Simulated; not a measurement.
# O4Si2, PBEsol: a self-consistent calculation at fixed positions

Program: an electronic-structure code (development build), plane waves with its own PAW datasets. The cell matches entry 1532514 of the Crystallography Open Database, at 0.996 times its volume per atom.

## Input

Lengths are in Å, energies in eV and positions fractional. Keys for the starting density, mixing and convergence are left out.

```yaml
crystal:
  lattice:
    - [4.21851183, 0.0, 0.0]
    - [0.0, 4.21851183, 0.0]
    - [0.0, 0.0, 2.68585111]
  atoms:
    - { symbol: O, position: [0.3069, 0.3069, 0.0] }
    - { symbol: O, position: [0.1931, 0.8069, 0.5] }
    - { symbol: O, position: [0.6931, 0.6931, 0.0] }
    - { symbol: O, position: [0.8069, 0.1931, 0.5] }
    - { symbol: Si, position: [0.0, 0.0, 0.0] }
    - { symbol: Si, position: [0.5, 0.5, 0.5] }
kpoints:
  mp_grid: { grid: [4, 4, 7], shift: [0.5, 0.5, 0.5] }
magnetization:
  spin_polarized: false
scf:
  occupations: { method: fermi_dirac }
  lower_state_search: "off"
hamiltonian:
  pseudopotentials: { kind: paw }
  xc: pbesol
basis:
  ecutwfc: 420
```

## Result

- Free energy: -3492.8121 eV per cell, -582.1353 eV per atom (its zero depends on the PAW datasets)
- Energy extrapolated to zero smearing: -3492.8121 eV per cell
- Valence electrons: 32
- k-points at the start of the run: 12
- Spin: not polarised

Electrons near each atom are the smooth valence density's integral over a sphere (radii in Å: O 0.95, Si 1.40). The spheres may overlap, only waves up to 11 Å⁻¹ are summed, and the values aren't ionic charges.

| Atom | Electrons |
|---|---|
| O 1 | 5.95 |
| O 2 | 5.95 |
| O 3 | 5.95 |
| O 4 | 5.95 |
| Si 5 | 6.29 |
| Si 6 | 6.29 |

Long-wave Fourier components of the smooth valence density, as its integral over the cell times exp(-iG·r), in electrons:

| h k l | d, Å | Re | Im |
|---|---|---|---|
| 1 1 0 | 2.983 | 3.91 | 0.00 |
| 1 -1 0 | 2.983 | 3.91 | 0.00 |
| 0 1 1 | 2.266 | -4.50 | 0.00 |
| 0 1 -1 | 2.266 | -4.50 | 0.00 |
| 1 0 1 | 2.266 | -4.50 | 0.00 |
| 1 0 -1 | 2.266 | -4.50 | 0.00 |
| 0 2 0 | 2.109 | -9.49 | 0.00 |
| 2 0 0 | 2.109 | -9.49 | 0.00 |
| 1 1 1 | 1.996 | -10.8 | 0.00 |
| 1 1 -1 | 1.996 | -10.8 | 0.00 |
| 1 -1 1 | 1.996 | 10.8 | 0.00 |
| 1 -1 -1 | 1.996 | 10.8 | 0.00 |
| 1 2 0 | 1.887 | 6.99 | 0.00 |
| 1 -2 0 | 1.887 | -6.99 | 0.00 |

This state isn't known to be the ground state.
